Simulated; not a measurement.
# NaCoZrF11, r2SCAN: a self-consistent calculation at fixed positions

Program: an electronic-structure code (development build), plane waves with its own PAW datasets. The cell is a crystal's, with a point defect. It was generated, and needn't be a real material.

## Input

Lengths are in Å, energies in eV and positions fractional. Keys for the starting density, mixing and convergence are left out.

```yaml
crystal:
  lattice:
    - [4.566984, 3.492734, 0.100185]
    - [4.510023, -3.415905, 0.138462]
    - [3.250074, 0.068636, -6.937765]
  atoms:
    - { symbol: Na, position: [0.018065, 0.99702, 0.995761] }
    - { symbol: Co, position: [0.985463, 0.021668, 0.488082] }
    - { symbol: Zr, position: [0.475547, 0.520611, 0.250918] }
    - { symbol: F, position: [0.518009, 0.527359, 0.481074] }
    - { symbol: F, position: [0.397442, 0.647565, 0.953768] }
    - { symbol: F, position: [0.685857, 0.326721, 0.979179] }
    - { symbol: F, position: [0.275966, 0.217122, 0.395036] }
    - { symbol: F, position: [0.783052, 0.749128, 0.645969] }
    - { symbol: F, position: [0.281199, 0.293209, 0.853427] }
    - { symbol: F, position: [0.733259, 0.734006, 0.113805] }
    - { symbol: F, position: [0.242509, 0.773215, 0.746654] }
    - { symbol: F, position: [0.196769, 0.792021, 0.309254] }
    - { symbol: F, position: [0.801846, 0.180079, 0.339878] }
    - { symbol: F, position: [0.778393, 0.24602, 0.66888] }
kpoints:
  mp_grid: { grid: [4, 4, 3], shift: [0.5, 0.5, 0.5] }
magnetization:
  spin_polarized: false
scf:
  occupations: { method: methfessel_paxton, width: 0.0658 }
  lower_state_search: "off"
hamiltonian:
  pseudopotentials: { kind: paw }
  xc: r2scan
total_charge: 1
basis:
  ecutwfc: 500
```

## Result

- Free energy: -19716.0604 eV per cell, -1408.2900 eV per atom (its zero depends on the PAW datasets)
- Energy extrapolated to zero smearing: -19716.0538 eV per cell
- Valence electrons: 114
- k-points at the start of the run: 24
- Spin: not polarised

Electrons near each atom are the smooth valence density's integral over a sphere (radii in Å: Na 1.40, Co 1.39, Zr 1.40, F 0.96). The spheres may overlap, only waves up to 11 Å⁻¹ are summed, and the values aren't ionic charges.

| Atom | Electrons |
|---|---|
| Na 1 | 8.24 |
| Co 2 | 16.74 |
| Zr 3 | 10.29 |
| F 4 | 6.70 |
| F 5 | 6.45 |
| F 6 | 6.48 |
| F 7 | 6.69 |
| F 8 | 6.44 |
| F 9 | 6.35 |
| F 10 | 6.72 |
| F 11 | 6.37 |
| F 12 | 6.76 |
| F 13 | 6.74 |
| F 14 | 6.43 |

Long-wave Fourier components of the smooth valence density, as its integral over the cell times exp(-iG·r), in electrons:

| h k l | d, Å | Re | Im |
|---|---|---|---|
| 0 0 1 | 7.020 | -10.7 | -5.97 |
| 1 0 0 | 5.342 | 3.54 | 2.09 |
| 0 1 0 | 5.288 | 4.89 | 0.51 |
| 1 0 1 | 4.930 | -11.4 | 2.78 |
| 0 1 1 | 4.831 | -10.7 | 8.39 |
| 1 1 1 | 4.443 | -10.2 | -8.28 |
| 1 1 0 | 4.160 | 47.0 | -3.03 |
| 0 1 -1 | 3.800 | -11.3 | 4.66 |
| 1 0 -1 | 3.793 | -10.4 | -6.27 |
| 0 0 2 | 3.510 | 13.1 | 12.4 |
| 1 -1 0 | 3.454 | 30.5 | 3.49 |
| 1 1 2 | 3.448 | 11.5 | 7.37 |
| 1 0 2 | 3.374 | 36.6 | 5.52 |
| 0 1 2 | 3.324 | 29.3 | -6.05 |

This state isn't known to be the ground state.
